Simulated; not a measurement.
# RhSm, a composed functional: a self-consistent calculation at fixed positions

Program: an electronic-structure code (development build), plane waves with its own PAW datasets. The cell is a known structure type with other elements put in, at an estimated volume. It was generated, and needn't be a real material.

## Input

Lengths are in Å, energies in eV and positions fractional. Keys for the starting density, mixing and convergence are left out.

```yaml
crystal:
  lattice:
    - [3.483362, 0.0, 0.0]
    - [0.0, 3.483362, 0.0]
    - [0.0, 0.0, 3.483362]
  atoms:
    - { symbol: Rh, position: [0.5, 0.5, 0.5] }
    - { symbol: Sm, position: [0.0, 0.0, 0.0] }
kpoints:
  mp_grid: { grid: [5, 5, 5], shift: [0.5, 0.5, 0.5] }
magnetization:
  spin_polarized: false
scf:
  occupations: { method: fermi_dirac }
  lower_state_search: "off"
hamiltonian:
  pseudopotentials: { kind: paw }
  xc: { exchange: { pbe: 0.81, b88: 0.19 }, correlation: pbe }
basis:
  ecutwfc: 420
```

## Result

- Free energy: -14652.8475 eV per cell, -7326.4237 eV per atom (its zero depends on the PAW datasets)
- Energy extrapolated to zero smearing: -14652.5008 eV per cell
- Valence electrons: 33
- k-points at the start of the run: 10
- Spin: not polarised

Electrons near each atom are the smooth valence density's integral over a sphere (radii in Å: Rh 1.40, Sm 1.40). The spheres may overlap, only waves up to 11 Å⁻¹ are summed, and the values aren't ionic charges.

| Atom | Electrons |
|---|---|
| Rh 1 | 16.17 |
| Sm 2 | 13.81 |

Long-wave Fourier components of the smooth valence density, as its integral over the cell times exp(-iG·r), in electrons:

| h k l | d, Å | Re | Im |
|---|---|---|---|
| 0 0 1 | 3.483 | -2.13 | 0.00 |
| 0 1 0 | 3.483 | -2.13 | 0.00 |
| 1 0 0 | 3.483 | -2.13 | 0.00 |
| 0 1 1 | 2.463 | 15.7 | 0.00 |
| 0 1 -1 | 2.463 | 15.7 | 0.00 |
| 1 0 1 | 2.463 | 15.7 | 0.00 |
| 1 0 -1 | 2.463 | 15.7 | 0.00 |
| 1 1 0 | 2.463 | 15.7 | 0.00 |
| 1 -1 0 | 2.463 | 15.7 | 0.00 |
| 1 1 1 | 2.011 | -1.52 | 0.00 |
| 1 1 -1 | 2.011 | -1.52 | 0.00 |
| 1 -1 1 | 2.011 | -1.52 | 0.00 |
| 1 -1 -1 | 2.011 | -1.52 | 0.00 |
| 0 0 2 | 1.742 | 9.04 | 0.00 |

This state isn't known to be the ground state.
